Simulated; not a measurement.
# KRh2P2, PBE: a self-consistent calculation at fixed positions

Program: an electronic-structure code (development build), plane waves with its own PAW datasets. The cell is disordered. It was generated, and needn't be a real material.

## Input

Lengths are in Å, energies in eV and positions fractional. Keys for the starting density, mixing and convergence are left out.

```yaml
crystal:
  lattice:
    - [5.032987, 0.535672, 0.859185]
    - [0.152677, 4.477622, 0.294055]
    - [0.050875, -0.485281, 4.895302]
  atoms:
    - { symbol: K, position: [0.594973, 0.709188, 0.7414] }
    - { symbol: Rh, position: [0.163842, 0.292423, 0.932774] }
    - { symbol: Rh, position: [0.986595, 0.128218, 0.459843] }
    - { symbol: P, position: [0.225033, 0.58586, 0.367438] }
    - { symbol: P, position: [0.674013, 0.209596, 0.107172] }
kpoints:
  mp_grid: { grid: [4, 4, 4], shift: [0.0, 0.5, 0.5] }
magnetization:
  spin_polarized: false
scf:
  occupations: { method: fermi_dirac }
  lower_state_search: "off"
hamiltonian:
  pseudopotentials: { kind: paw }
  xc: pbe
basis:
  ecutwfc: 420
```

## Result

- Free energy: -15853.4028 eV per cell, -3170.6806 eV per atom (its zero depends on the PAW datasets)
- Energy extrapolated to zero smearing: -15853.3221 eV per cell
- Valence electrons: 53
- k-points at the start of the run: 32
- Spin: not polarised

Electrons near each atom are the smooth valence density's integral over a sphere (radii in Å: K 1.40, Rh 1.40, P 1.39). The spheres may overlap, only waves up to 11 Å⁻¹ are summed, and the values aren't ionic charges.

| Atom | Electrons |
|---|---|
| K 1 | 7.96 |
| Rh 2 | 15.99 |
| Rh 3 | 16.05 |
| P 4 | 4.26 |
| P 5 | 4.20 |

Long-wave Fourier components of the smooth valence density, as its integral over the cell times exp(-iG·r), in electrons:

| h k l | d, Å | Re | Im |
|---|---|---|---|
| 1 0 0 | 5.000 | 14.7 | -7.40 |
| 0 0 1 | 4.843 | -0.76 | 4.55 |
| 0 1 0 | 4.432 | 2.28 | -17.9 |
| 1 0 1 | 3.826 | -6.27 | -12.6 |
| 1 1 0 | 3.608 | -1.87 | -13.1 |
| 0 1 -1 | 3.370 | -5.55 | -1.06 |
| 1 0 -1 | 3.212 | -7.03 | -2.69 |
| 0 1 1 | 3.178 | -11.8 | -8.02 |
| 1 -1 0 | 3.086 | 15.3 | 20.7 |
| 1 1 1 | 3.006 | -10.5 | -4.86 |
| 1 -1 1 | 2.797 | -3.98 | 4.21 |
| 1 1 -1 | 2.792 | -21.0 | 12.5 |
| 2 0 0 | 2.500 | 4.66 | -11.5 |
| 1 -1 -1 | 2.444 | 2.80 | -6.65 |

This state isn't known to be the ground state.
